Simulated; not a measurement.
# RbS2Sc, PBE: a self-consistent calculation at fixed positions

Program: an electronic-structure code (development build), plane waves with its own PAW datasets. The cell is a crystal's, with a point defect. It was generated, and needn't be a real material.

## Input

Lengths are in Å, energies in eV and positions fractional. Keys for the starting density, mixing and convergence are left out.

```yaml
crystal:
  lattice:
    - [1.922169, 3.416233, 0.025061]
    - [-1.927207, 3.419142, 0.008376]
    - [0.034578, -2.240388, 7.736588]
  atoms:
    - { symbol: Rb, position: [0.972501, 0.999778, 0.991763] }
    - { symbol: S, position: [0.466579, 0.529254, 0.497237] }
    - { symbol: S, position: [0.233458, 0.276453, 0.696923] }
    - { symbol: Sc, position: [0.725529, 0.761667, 0.29545] }
kpoints:
  mp_grid: { grid: [5, 5, 3], shift: [0.0, 0.0, 0.5] }
magnetization:
  spin_polarized: false
scf:
  occupations: { method: fermi_dirac, width: 0.143 }
  lower_state_search: "off"
hamiltonian:
  pseudopotentials: { kind: paw }
  xc: pbe
basis:
  ecutwfc: 420
```

## Result

- Free energy: -7206.2835 eV per cell, -1801.5709 eV per atom (its zero depends on the PAW datasets)
- Energy extrapolated to zero smearing: -7206.1051 eV per cell
- Valence electrons: 32
- k-points at the start of the run: 38
- Spin: not polarised

Electrons near each atom are the smooth valence density's integral over a sphere (radii in Å: Rb 1.40, S 1.32, Sc 1.40). The spheres may overlap, only waves up to 11 Å⁻¹ are summed, and the values aren't ionic charges.

| Atom | Electrons |
|---|---|
| Rb 1 | 7.54 |
| S 2 | 5.14 |
| S 3 | 5.10 |
| Sc 4 | 9.42 |

Long-wave Fourier components of the smooth valence density, as its integral over the cell times exp(-iG·r), in electrons:

| h k l | d, Å | Re | Im |
|---|---|---|---|
| 0 0 1 | 7.747 | -2.17 | -4.00 |
| 0 0 2 | 3.874 | -0.38 | 2.72 |
| 1 1 -1 | 3.376 | 5.24 | -2.83 |
| 1 0 0 | 3.323 | 0.90 | 3.74 |
| 0 1 0 | 3.321 | 1.63 | 4.22 |
| 1 1 0 | 3.288 | -2.20 | 0.71 |
| 0 1 -1 | 3.227 | -1.73 | -0.96 |
| 1 0 -1 | 3.210 | -1.50 | -1.20 |
| 1 1 -2 | 2.933 | 13.3 | 2.25 |
| 1 0 1 | 2.919 | 14.6 | 1.67 |
| 0 1 1 | 2.903 | 14.5 | -1.94 |
| 1 1 1 | 2.766 | 3.24 | 4.28 |
| 0 1 -2 | 2.724 | 5.96 | -3.43 |
| 1 0 -2 | 2.703 | 6.47 | -2.51 |

This state isn't known to be the ground state.
